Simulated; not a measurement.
# HfK2O6H4, PBE: a self-consistent calculation at fixed positions

Program: an electronic-structure code (development build), plane waves with its own PAW datasets. The cell is a known structure type with other elements put in, then strained and with its atoms displaced. It was generated, and needn't be a real material.

## Input

Lengths are in Å, energies in eV and positions fractional. Keys for the starting density, mixing and convergence are left out.

```yaml
crystal:
  lattice:
    - [0.195128, 5.616429, 0.136708]
    - [5.583309, 0.195128, 0.112544]
    - [2.794347, 2.790537, -4.876464]
  atoms:
    - { symbol: Hf, position: [0.494464, 0.510669, 0.001423] }
    - { symbol: K, position: [0.256904, 0.75707, 0.496117] }
    - { symbol: K, position: [0.741673, 0.245385, 0.512967] }
    - { symbol: O, position: [0.31477, 0.310001, 0.375041] }
    - { symbol: O, position: [0.686929, 0.681158, 0.630211] }
    - { symbol: O, position: [0.758336, 0.751817, 0.000547] }
    - { symbol: O, position: [0.753376, 0.24632, 0.999002] }
    - { symbol: O, position: [0.243735, 0.243832, 0.003794] }
    - { symbol: O, position: [0.247061, 0.758354, 0.005126] }
    - { symbol: H, position: [0.868561, 0.863231, 0.012691] }
    - { symbol: H, position: [0.868407, 0.12587, 0.999843] }
    - { symbol: H, position: [0.12892, 0.116778, 0.002739] }
    - { symbol: H, position: [0.126299, 0.885103, 0.000231] }
kpoints:
  mp_grid: { grid: [4, 4, 4], shift: [0.5, 0.5, 0.5] }
magnetization:
  spin_polarized: false
scf:
  occupations: { method: gaussian, width: 0.1195 }
  lower_state_search: "off"
hamiltonian:
  pseudopotentials: { kind: paw }
  xc: pbe
basis:
  ecutwfc: 420
```

## Result

- Free energy: -22265.5675 eV per cell, -1712.7360 eV per atom (its zero depends on the PAW datasets)
- Energy extrapolated to zero smearing: -22265.5142 eV per cell
- Valence electrons: 84
- k-points at the start of the run: 32
- Spin: not polarised

Electrons near each atom are the smooth valence density's integral over a sphere (radii in Å: Hf 1.40, K 1.40, O 0.95, H 0.66). The spheres may overlap, only waves up to 11 Å⁻¹ are summed, and the values aren't ionic charges.

| Atom | Electrons |
|---|---|
| Hf 1 | 25.21 |
| K 2 | 7.83 |
| K 3 | 7.83 |
| O 4 | 5.60 |
| O 5 | 5.62 |
| O 6 | 5.83 |
| O 7 | 5.91 |
| O 8 | 5.77 |
| O 9 | 5.94 |
| H 10 | 1.11 |
| H 11 | 1.27 |
| H 12 | 1.02 |
| H 13 | 1.14 |

Long-wave Fourier components of the smooth valence density, as its integral over the cell times exp(-iG·r), in electrons:

| h k l | d, Å | Re | Im |
|---|---|---|---|
| 0 0 1 | 4.994 | 25.1 | -0.03 |
| 1 0 0 | 4.983 | -24.1 | -0.70 |
| 0 1 0 | 4.943 | -22.8 | 1.35 |
| 1 0 1 | 4.794 | -23.5 | -0.48 |
| 0 1 1 | 4.791 | -22.7 | 1.53 |
| 1 1 1 | 4.092 | 19.3 | -0.64 |
| 1 -1 0 | 3.822 | 18.7 | 1.12 |
| 1 1 0 | 3.263 | 23.5 | -1.02 |
| 1 1 2 | 3.076 | 22.5 | -1.66 |
| 1 -1 -1 | 3.043 | 22.2 | 2.14 |
| 1 -1 1 | 3.027 | 22.2 | 1.35 |
| 1 0 -1 | 2.921 | -5.50 | -0.55 |
| 0 1 -1 | 2.905 | -7.66 | 1.41 |
| 0 1 2 | 2.813 | -6.99 | 1.36 |

This state isn't known to be the ground state.
